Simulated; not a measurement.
# Rh4La2, a composed functional: a self-consistent calculation at fixed positions

Program: an electronic-structure code (development build), plane waves with its own PAW datasets. The cell is a known structure type with other elements put in, at an estimated volume. It was generated, and needn't be a real material.

## Input

Lengths are in Å, energies in eV and positions fractional. Keys for the starting density, mixing and convergence are left out.

```yaml
crystal:
  lattice:
    - [0.0, 3.839232, 3.839232]
    - [3.839232, 0.0, 3.839232]
    - [3.839232, 3.839232, 0.0]
  atoms:
    - { symbol: Rh, position: [0.625, 0.625, 0.625], spin: 1.0 }
    - { symbol: Rh, position: [0.125, 0.625, 0.625], spin: 1.0 }
    - { symbol: Rh, position: [0.625, 0.625, 0.125], spin: 1.0 }
    - { symbol: Rh, position: [0.625, 0.125, 0.625], spin: 1.0 }
    - { symbol: La, position: [0.0, 0.0, 0.0] }
    - { symbol: La, position: [0.25, 0.25, 0.25] }
kpoints:
  mp_grid: { grid: [4, 4, 4], shift: [0, 0, 0] }
magnetization:
  spin_polarized: true
scf:
  occupations: { method: fermi_dirac }
hamiltonian:
  pseudopotentials: { kind: paw }
  xc:
    exchange: pbe
    correlation: pbe
    exx: { coeff: 0.354, omega: 0.229 }
basis:
  ecutwfc: 420
```

## Result

- Free energy: -38139.6981 eV per cell, -6356.6164 eV per atom (its zero depends on the PAW datasets)
- Energy extrapolated to zero smearing: -38139.6547 eV per cell
- Valence electrons: 90
- k-points at the start of the run: 8
- Spin: collinear, with every site's spin moment under 0.01 μB

Electrons near each atom are the smooth valence density's integral over a sphere (radii in Å: Rh 1.40, La 1.40). The spheres may overlap, only waves up to 11 Å⁻¹ are summed, and the values aren't ionic charges.

| Atom | Electrons |
|---|---|
| Rh 1 | 16.39 |
| Rh 2 | 16.39 |
| Rh 3 | 16.39 |
| Rh 4 | 16.39 |
| La 5 | 8.27 |
| La 6 | 8.27 |

Long-wave Fourier components of the smooth valence density, as its integral over the cell times exp(-iG·r), in electrons:

| h k l | d, Å | Re | Im |
|---|---|---|---|
| 0 0 1 | 4.433 | -12.8 | 12.8 |
| 0 1 0 | 4.433 | -12.8 | 12.8 |
| 1 0 0 | 4.433 | -12.8 | 12.8 |
| 1 1 1 | 4.433 | -12.8 | -12.8 |
| 1 2 1 | 2.715 | 6.40 | 0.00 |
| 2 1 1 | 2.715 | 6.40 | 0.00 |
| 0 1 -1 | 2.715 | 6.40 | 0.00 |
| 1 0 -1 | 2.715 | 6.40 | 0.00 |
| 1 1 2 | 2.715 | 6.40 | 0.00 |
| 1 -1 0 | 2.715 | 6.40 | 0.00 |
| 0 1 2 | 2.315 | 13.9 | 13.9 |
| 0 2 1 | 2.315 | 13.9 | 13.9 |
| 1 0 2 | 2.315 | 13.9 | 13.9 |
| 1 1 -1 | 2.315 | 13.9 | -13.9 |

This state isn't known to be the ground state.
